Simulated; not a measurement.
# Ru6GeSn4B2, r2SCAN: a self-consistent calculation at fixed positions

Program: an electronic-structure code (development build), plane waves with its own PAW datasets. The cell is a crystal's, with a point defect. It was generated, and needn't be a real material.

## Input

Lengths are in Å, energies in eV and positions fractional. Keys for the starting density, mixing and convergence are left out.

```yaml
crystal:
  lattice:
    - [6.769143, 0.163711, -0.1021]
    - [-3.242793, 5.407931, 0.285672]
    - [-0.08664, 0.229896, 5.462741]
  atoms:
    - { symbol: Ru, position: [0.262529, 0.002267, 0.239416] }
    - { symbol: Ru, position: [0.73718, 0.741704, 0.759463] }
    - { symbol: Ru, position: [0.025481, 0.261254, 0.263937] }
    - { symbol: Ru, position: [0.282315, 0.025157, 0.769981] }
    - { symbol: Ru, position: [0.751903, 0.760526, 0.234657] }
    - { symbol: Ru, position: [0.011452, 0.245527, 0.744315] }
    - { symbol: Ge, position: [0.322245, 0.640742, 0.529094] }
    - { symbol: Sn, position: [0.671123, 0.334316, 0.482943] }
    - { symbol: Sn, position: [0.995683, 0.575252, 0.990697] }
    - { symbol: Sn, position: [0.603073, 0.004092, 0.003536] }
    - { symbol: Sn, position: [0.394778, 0.410172, 0.991537] }
    - { symbol: B, position: [0.996394, 0.983054, 0.016295] }
    - { symbol: B, position: [0.006484, 0.996066, 0.476873] }
kpoints:
  mp_grid: { grid: [3, 4, 4], shift: [0.5, 0.5, 0.0] }
magnetization:
  spin_polarized: false
scf:
  occupations: { method: gaussian, width: 0.0491 }
  lower_state_search: "off"
hamiltonian:
  pseudopotentials: { kind: paw }
  xc: r2scan
basis:
  ecutwfc: 500
```

## Result

- Free energy: -64112.8426 eV per cell, -4931.7571 eV per atom (its zero depends on the PAW datasets)
- Energy extrapolated to zero smearing: -64112.8387 eV per cell
- Valence electrons: 172
- k-points at the start of the run: 24
- Spin: not polarised

Electrons near each atom are the smooth valence density's integral over a sphere (radii in Å: Ru 1.40, Ge 1.40, Sn 1.40, B 1.15). The spheres may overlap, only waves up to 11 Å⁻¹ are summed, and the values aren't ionic charges.

| Atom | Electrons |
|---|---|
| Ru 1 | 15.52 |
| Ru 2 | 15.46 |
| Ru 3 | 15.72 |
| Ru 4 | 15.44 |
| Ru 5 | 15.74 |
| Ru 6 | 15.61 |
| Ge 7 | 12.82 |
| Sn 8 | 12.28 |
| Sn 9 | 12.55 |
| Sn 10 | 12.58 |
| Sn 11 | 12.69 |
| B 12 | 3.55 |
| B 13 | 3.32 |

Long-wave Fourier components of the smooth valence density, as its integral over the cell times exp(-iG·r), in electrons:

| h k l | d, Å | Re | Im |
|---|---|---|---|
| 1 0 0 | 5.889 | 9.58 | -3.56 |
| 1 -1 0 | 5.621 | 14.0 | 4.25 |
| 0 1 0 | 5.470 | 9.32 | -3.76 |
| 0 0 1 | 5.446 | 14.1 | 1.46 |
| 1 -1 -1 | 4.061 | 6.64 | -2.92 |
| 0 1 1 | 4.036 | 6.25 | -0.55 |
| 1 0 1 | 4.031 | 3.65 | -1.83 |
| 1 0 -1 | 3.966 | -0.13 | 4.05 |
| 1 -1 1 | 3.777 | 2.21 | -3.29 |
| 0 1 -1 | 3.703 | 7.50 | 4.86 |
| 2 -1 0 | 3.380 | -7.29 | 26.3 |
| 1 1 0 | 3.281 | -18.6 | -21.7 |
| 1 -2 0 | 3.142 | -7.37 | -26.2 |
| 2 0 0 | 2.945 | -13.9 | 0.87 |

This state isn't known to be the ground state.
